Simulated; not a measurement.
# Pt4Li4Rh4, r2SCAN: a self-consistent calculation at fixed positions

Program: an electronic-structure code (development build), plane waves with its own PAW datasets. The cell is a known structure type with other elements put in, at an estimated volume. It was generated, and needn't be a real material.

## Input

Lengths are in Å, energies in eV and positions fractional. Keys for the starting density, mixing and convergence are left out.

```yaml
crystal:
  lattice:
    - [5.866655, 0.0, 0.0]
    - [0.0, 5.866655, 0.0]
    - [0.0, 0.0, 5.866655]
  atoms:
    - { symbol: Pt, position: [0.0, 0.0, 0.0] }
    - { symbol: Pt, position: [0.5, 0.0, 0.5] }
    - { symbol: Pt, position: [0.5, 0.5, 0.0] }
    - { symbol: Pt, position: [0.0, 0.5, 0.5] }
    - { symbol: Li, position: [0.374, 0.374, 0.374] }
    - { symbol: Li, position: [0.126, 0.626, 0.874] }
    - { symbol: Li, position: [0.874, 0.126, 0.626] }
    - { symbol: Li, position: [0.626, 0.874, 0.126] }
    - { symbol: Rh, position: [0.62, 0.62, 0.62] }
    - { symbol: Rh, position: [0.88, 0.38, 0.12] }
    - { symbol: Rh, position: [0.12, 0.88, 0.38] }
    - { symbol: Rh, position: [0.38, 0.12, 0.88] }
kpoints:
  mp_grid: { grid: [3, 3, 3], shift: [0.0, 0.0, 0.0] }
magnetization:
  spin_polarized: false
scf:
  occupations: { method: fermi_dirac }
  lower_state_search: "off"
hamiltonian:
  pseudopotentials: { kind: paw }
  xc: r2scan
basis:
  ecutwfc: 500
```

## Result

- Free energy: -76621.9170 eV per cell, -6385.1597 eV per atom (its zero depends on the PAW datasets)
- Energy extrapolated to zero smearing: -76621.6125 eV per cell
- Valence electrons: 152
- k-points at the start of the run: 4
- Spin: not polarised

Electrons near each atom are the smooth valence density's integral over a sphere (radii in Å: Pt 1.40, Li 1.40, Rh 1.40). The spheres may overlap, only waves up to 11 Å⁻¹ are summed, and the values aren't ionic charges.

| Atom | Electrons |
|---|---|
| Pt 1 | 17.15 |
| Pt 2 | 17.15 |
| Pt 3 | 17.15 |
| Pt 4 | 17.15 |
| Li 5 | 3.13 |
| Li 6 | 3.13 |
| Li 7 | 3.13 |
| Li 8 | 3.13 |
| Rh 9 | 16.27 |
| Rh 10 | 16.27 |
| Rh 11 | 16.27 |
| Rh 12 | 16.27 |

Long-wave Fourier components of the smooth valence density, as its integral over the cell times exp(-iG·r), in electrons:

| h k l | d, Å | Re | Im |
|---|---|---|---|
| 0 1 1 | 4.148 | 0.00 | -21.8 |
| 0 1 -1 | 4.148 | 0.00 | -21.8 |
| 1 0 1 | 4.148 | 0.00 | -21.8 |
| 1 0 -1 | 4.148 | 0.00 | 21.8 |
| 1 1 0 | 4.148 | 0.00 | -21.8 |
| 1 -1 0 | 4.148 | 0.00 | -21.8 |
| 1 1 1 | 3.387 | 27.1 | -12.3 |
| 1 1 -1 | 3.387 | 27.1 | 12.3 |
| 1 -1 1 | 3.387 | 27.1 | 12.3 |
| 1 -1 -1 | 3.387 | 27.1 | -12.3 |
| 0 0 2 | 2.933 | 45.1 | 0.00 |
| 0 2 0 | 2.933 | 45.1 | 0.00 |
| 2 0 0 | 2.933 | 45.1 | 0.00 |
| 0 1 2 | 2.624 | 0.00 | 22.6 |

This state isn't known to be the ground state.
